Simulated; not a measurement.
# As2O6Ba6B2, PBE: a self-consistent calculation at fixed positions

Program: an electronic-structure code (development build), plane waves with its own PAW datasets. The cell is a slab in vacuum. It was generated, and needn't be a real material.

## Input

Lengths are in Å, energies in eV and positions fractional. Keys for the starting density, mixing and convergence are left out.

```yaml
crystal:
  lattice:
    - [5.426337, 0.0, 0.0]
    - [0.45984, -13.461047, 0.0]
    - [0.0, 0.0, 21.33132778]
  atoms:
    - { symbol: As, position: [0.894561, 0.998068, 0.42758653] }
    - { symbol: As, position: [0.920221, 0.501498, 0.43045682] }
    - { symbol: O, position: [0.384322, 0.254578, 0.43641121] }
    - { symbol: O, position: [0.131805, 0.757555, 0.54945177] }
    - { symbol: O, position: [0.632262, 0.248261, 0.53610981] }
    - { symbol: O, position: [0.417, 0.754869, 0.42012572] }
    - { symbol: O, position: [0.181919, 0.240505, 0.53583259] }
    - { symbol: O, position: [0.687169, 0.742292, 0.54487238] }
    - { symbol: Ba, position: [0.899414, 0.098629, 0.57987428] }
    - { symbol: Ba, position: [0.399038, 0.592587, 0.50757882] }
    - { symbol: Ba, position: [0.907851, 0.396852, 0.5755283] }
    - { symbol: Ba, position: [0.402419, 0.898495, 0.50220568] }
    - { symbol: B, position: [0.911929, 0.741791, 0.57539426] }
    - { symbol: B, position: [0.41504, 0.246693, 0.50287193] }
    - { symbol: Ba, position: [0.887565, 0.246837, 0.4285895] }
    - { symbol: Ba, position: [0.911864, 0.743051, 0.4268039] }
kpoints:
  mp_grid: { grid: [4, 2, 1], shift: [0.5, 0.0, 0.0] }
magnetization:
  spin_polarized: false
scf:
  occupations: { method: fermi_dirac }
hamiltonian:
  pseudopotentials: { kind: paw }
  xc: pbe
basis:
  ecutwfc: 420
```

## Result

- Free energy: -49137.1811 eV per cell, -3071.0738 eV per atom (its zero depends on the PAW datasets)
- Energy extrapolated to zero smearing: -49136.9998 eV per cell
- Valence electrons: 132
- k-points at the start of the run: 4
- Spin: not polarised

Electrons near each atom are the smooth valence density's integral over a sphere (radii in Å: As 1.40, O 0.95, Ba 1.40, B 1.15). The spheres may overlap, only waves up to 11 Å⁻¹ are summed, and the values aren't ionic charges.

| Atom | Electrons |
|---|---|
| As 1 | 13.83 |
| As 2 | 13.87 |
| O 3 | 5.74 |
| O 4 | 5.82 |
| O 5 | 5.84 |
| O 6 | 5.50 |
| O 7 | 5.76 |
| O 8 | 5.77 |
| Ba 9 | 7.35 |
| Ba 10 | 7.36 |
| Ba 11 | 7.35 |
| Ba 12 | 7.38 |
| B 13 | 4.34 |
| B 14 | 4.85 |
| Ba 15 | 7.37 |
| Ba 16 | 7.38 |

Long-wave Fourier components of the smooth valence density, as its integral over the cell times exp(-iG·r), in electrons:

| h k l | d, Å | Re | Im |
|---|---|---|---|
| 0 0 1 | 21.331 | -120 | -9.62 |
| 0 1 0 | 13.461 | -0.06 | 0.12 |
| 0 1 1 | 11.384 | 3.63 | -0.60 |
| 0 1 -1 | 11.384 | -3.17 | -0.24 |
| 0 0 2 | 10.666 | 89.7 | 16.5 |
| 0 1 2 | 8.360 | -5.88 | 1.39 |
| 0 1 -2 | 8.360 | 4.60 | 0.79 |
| 0 0 3 | 7.110 | -49.2 | -18.4 |
| 0 2 0 | 6.731 | -17.5 | -0.98 |
| 0 2 1 | 6.419 | 17.4 | -4.61 |
| 0 2 -1 | 6.419 | 16.2 | 6.23 |
| 0 1 3 | 6.287 | 5.90 | -2.04 |
| 0 1 -3 | 6.287 | -3.76 | -1.42 |
| 0 2 2 | 5.692 | -15.9 | 10.3 |

This state isn't known to be the ground state.
